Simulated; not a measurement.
# CoCl2Te2H4, a composed functional: a self-consistent calculation at fixed positions

Program: an electronic-structure code (development build), plane waves with its own PAW datasets. The cell is a known structure type with other elements put in, then strained and with its atoms displaced. It was generated, and needn't be a real material.

## Input

Lengths are in Å, energies in eV and positions fractional. Keys for the starting density, mixing and convergence are left out.

```yaml
crystal:
  lattice:
    - [4.183715, 5.006662, 0.026922]
    - [4.132846, -4.963371, 0.004975]
    - [0.522346, -0.006277, -4.108612]
  atoms:
    - { symbol: Co, position: [0.011767, 0.001975, 0.999513] }
    - { symbol: Cl, position: [0.237676, 0.243411, 0.435451] }
    - { symbol: Cl, position: [0.752987, 0.750146, 0.558921] }
    - { symbol: Te, position: [0.239328, 0.760411, 0.996707] }
    - { symbol: Te, position: [0.757609, 0.242252, 0.98804] }
    - { symbol: H, position: [0.375717, 0.755747, 0.80959] }
    - { symbol: H, position: [0.236075, 0.630482, 0.186321] }
    - { symbol: H, position: [0.619168, 0.236816, 0.197999] }
    - { symbol: H, position: [0.756089, 0.375733, 0.813488] }
kpoints:
  mp_grid: { grid: [3, 3, 5], shift: [0.0, 0.0, 0.5] }
magnetization:
  spin_polarized: false
scf:
  occupations: { method: fermi_dirac }
  lower_state_search: "off"
hamiltonian:
  pseudopotentials: { kind: paw }
  xc: { exchange: r2scan, correlation: pbe }
basis:
  ecutwfc: 500
```

## Result

- Free energy: -21325.5629 eV per cell, -2369.5070 eV per atom (its zero depends on the PAW datasets)
- Energy extrapolated to zero smearing: -21325.4709 eV per cell
- Valence electrons: 67
- k-points at the start of the run: 23
- Spin: not polarised

Electrons near each atom are the smooth valence density's integral over a sphere (radii in Å: Co 1.39, Cl 1.28, Te 1.40, H 0.66). The spheres may overlap, only waves up to 11 Å⁻¹ are summed, and the values aren't ionic charges.

| Atom | Electrons |
|---|---|
| Co 1 | 16.21 |
| Cl 2 | 6.15 |
| Cl 3 | 6.15 |
| Te 4 | 15.44 |
| Te 5 | 15.35 |
| H 6 | 1.31 |
| H 7 | 1.45 |
| H 8 | 1.17 |
| H 9 | 1.50 |

Long-wave Fourier components of the smooth valence density, as its integral over the cell times exp(-iG·r), in electrons:

| h k l | d, Å | Re | Im |
|---|---|---|---|
| 1 0 0 | 6.392 | 16.7 | -1.10 |
| 0 1 0 | 6.324 | 16.4 | -0.15 |
| 1 -1 0 | 4.985 | -2.01 | -1.33 |
| 1 1 0 | 4.127 | 29.6 | -1.64 |
| 0 0 1 | 4.111 | 29.6 | 1.00 |
| 1 0 1 | 3.612 | 9.79 | -1.15 |
| 0 1 1 | 3.609 | 11.2 | -0.19 |
| 1 0 -1 | 3.321 | 17.7 | -1.08 |
| 0 1 -1 | 3.304 | 16.7 | -0.15 |
| 2 0 0 | 3.196 | -15.9 | -2.83 |
| 1 -1 -1 | 3.178 | -14.7 | -0.23 |
| 1 -1 1 | 3.165 | -14.6 | -2.19 |
| 0 2 0 | 3.162 | -15.7 | -0.38 |
| 1 1 1 | 3.109 | 41.0 | 0.35 |

This state isn't known to be the ground state.
